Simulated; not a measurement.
# C4O8, RPBE: a self-consistent calculation at fixed positions

Program: an electronic-structure code (development build), plane waves with its own PAW datasets. The cell matches entry 1010496 of the Crystallography Open Database, at 0.972 times its volume per atom.

## Input

Lengths are in Å, energies in eV and positions fractional. Keys for the starting density, mixing and convergence are left out.

```yaml
crystal:
  lattice:
    - [5.57668388, 0.0, 0.0]
    - [0.0, 5.57668388, 0.0]
    - [0.0, 0.0, 5.57668388]
  atoms:
    - { symbol: C, position: [0.0, 0.0, 0.0] }
    - { symbol: C, position: [0.5, 0.0, 0.5] }
    - { symbol: C, position: [0.5, 0.5, 0.0] }
    - { symbol: C, position: [0.0, 0.5, 0.5] }
    - { symbol: O, position: [0.1083, 0.1083, 0.1083] }
    - { symbol: O, position: [0.3917, 0.8917, 0.6083] }
    - { symbol: O, position: [0.6083, 0.3917, 0.8917] }
    - { symbol: O, position: [0.8917, 0.6083, 0.3917] }
    - { symbol: O, position: [0.8917, 0.8917, 0.8917] }
    - { symbol: O, position: [0.6083, 0.1083, 0.3917] }
    - { symbol: O, position: [0.3917, 0.6083, 0.1083] }
    - { symbol: O, position: [0.1083, 0.3917, 0.6083] }
kpoints:
  mp_grid: { grid: [3, 3, 3], shift: [0.5, 0.5, 0.5] }
magnetization:
  spin_polarized: false
scf:
  occupations: { method: fermi_dirac }
  lower_state_search: "off"
hamiltonian:
  pseudopotentials: { kind: paw }
  xc: rpbe
basis:
  ecutwfc: 420
```

## Result

- Free energy: -5551.5286 eV per cell, -462.6274 eV per atom (its zero depends on the PAW datasets)
- Energy extrapolated to zero smearing: -5551.5286 eV per cell
- Valence electrons: 64
- k-points at the start of the run: 4
- Spin: not polarised

Electrons near each atom are the smooth valence density's integral over a sphere (radii in Å: C 1.06, O 0.95). The spheres may overlap, only waves up to 11 Å⁻¹ are summed, and the values aren't ionic charges.

| Atom | Electrons |
|---|---|
| C 1 | 7.39 |
| C 2 | 7.39 |
| C 3 | 7.39 |
| C 4 | 7.39 |
| O 5 | 6.30 |
| O 6 | 6.30 |
| O 7 | 6.30 |
| O 8 | 6.30 |
| O 9 | 6.30 |
| O 10 | 6.30 |
| O 11 | 6.30 |
| O 12 | 6.30 |

Long-wave Fourier components of the smooth valence density, as its integral over the cell times exp(-iG·r), in electrons:

| h k l | d, Å | Re | Im |
|---|---|---|---|
| 1 1 1 | 3.220 | 26.2 | 0.00 |
| 1 1 -1 | 3.220 | 26.2 | 0.00 |
| 1 -1 1 | 3.220 | 26.2 | 0.00 |
| 1 -1 -1 | 3.220 | 26.2 | 0.00 |
| 0 0 2 | 2.788 | 14.8 | 0.00 |
| 0 2 0 | 2.788 | 14.8 | 0.00 |
| 2 0 0 | 2.788 | 14.8 | 0.00 |
| 0 2 1 | 2.494 | -19.3 | 0.00 |
| 0 2 -1 | 2.494 | 19.3 | 0.00 |
| 1 0 2 | 2.494 | -19.3 | 0.00 |
| 1 0 -2 | 2.494 | 19.3 | 0.00 |
| 2 1 0 | 2.494 | -19.3 | 0.00 |
| 2 -1 0 | 2.494 | 19.3 | 0.00 |
| 1 1 2 | 2.277 | -13.8 | 0.00 |

This state isn't known to be the ground state.
